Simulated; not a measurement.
# Sb2F6, PBE: a self-consistent calculation at fixed positions

Program: an electronic-structure code (development build), plane waves with its own PAW datasets. The cell matches entry 1527327 of the Crystallography Open Database, at 1.021 times its volume per atom.

## Input

Lengths are in Å, energies in eV and positions fractional. Keys for the starting density, mixing and convergence are left out.

```yaml
crystal:
  lattice:
    - [2.492115, 3.755794, 0.0]
    - [2.492115, -3.755794, 0.0]
    - [0.0, 0.0, -7.310205]
  atoms:
    - { symbol: Sb, position: [0.2138, 0.7862, 0.75] }
    - { symbol: Sb, position: [0.7862, 0.2138, 0.25] }
    - { symbol: F, position: [0.6004, 0.7056, 0.75] }
    - { symbol: F, position: [0.7056, 0.6004, 0.25] }
    - { symbol: F, position: [0.0338, 0.4458, 0.9315] }
    - { symbol: F, position: [0.0338, 0.4458, 0.5685] }
    - { symbol: F, position: [0.4458, 0.0338, 0.0685] }
    - { symbol: F, position: [0.4458, 0.0338, 0.4315] }
kpoints:
  mp_grid: { grid: [4, 4, 3], shift: [0.5, 0.5, 0.5] }
magnetization:
  spin_polarized: false
scf:
  occupations: { method: fermi_dirac }
  lower_state_search: "off"
hamiltonian:
  pseudopotentials: { kind: paw }
  xc: pbe
basis:
  ecutwfc: 420
```

## Result

- Free energy: -17820.9580 eV per cell, -2227.6197 eV per atom (its zero depends on the PAW datasets)
- Energy extrapolated to zero smearing: -17820.9580 eV per cell
- Valence electrons: 72
- k-points at the start of the run: 12
- Spin: not polarised

Electrons near each atom are the smooth valence density's integral over a sphere (radii in Å: Sb 1.40, F 0.96). The spheres may overlap, only waves up to 11 Å⁻¹ are summed, and the values aren't ionic charges.

| Atom | Electrons |
|---|---|
| Sb 1 | 13.33 |
| Sb 2 | 13.33 |
| F 3 | 6.74 |
| F 4 | 6.74 |
| F 5 | 6.73 |
| F 6 | 6.73 |
| F 7 | 6.73 |
| F 8 | 6.73 |

Long-wave Fourier components of the smooth valence density, as its integral over the cell times exp(-iG·r), in electrons:

| h k l | d, Å | Re | Im |
|---|---|---|---|
| 0 1 0 | 4.153 | -1.38 | 2.77 |
| 1 0 0 | 4.153 | -1.38 | 2.77 |
| 1 -1 0 | 3.756 | -29.0 | 0.00 |
| 0 0 2 | 3.655 | -16.4 | 0.00 |
| 0 1 1 | 3.611 | -20.9 | -6.26 |
| 0 1 -1 | 3.611 | 20.9 | 6.26 |
| 1 0 1 | 3.611 | 20.9 | 6.26 |
| 1 0 -1 | 3.611 | -20.9 | -6.26 |
| 1 -1 1 | 3.341 | -3.66 | 0.00 |
| 1 -1 -1 | 3.341 | 3.66 | 0.00 |
| 0 1 2 | 2.744 | 1.97 | -11.7 |
| 0 1 -2 | 2.744 | 1.97 | -11.7 |
| 1 0 2 | 2.744 | 1.97 | -11.7 |
| 1 0 -2 | 2.744 | 1.97 | -11.7 |

This state isn't known to be the ground state.
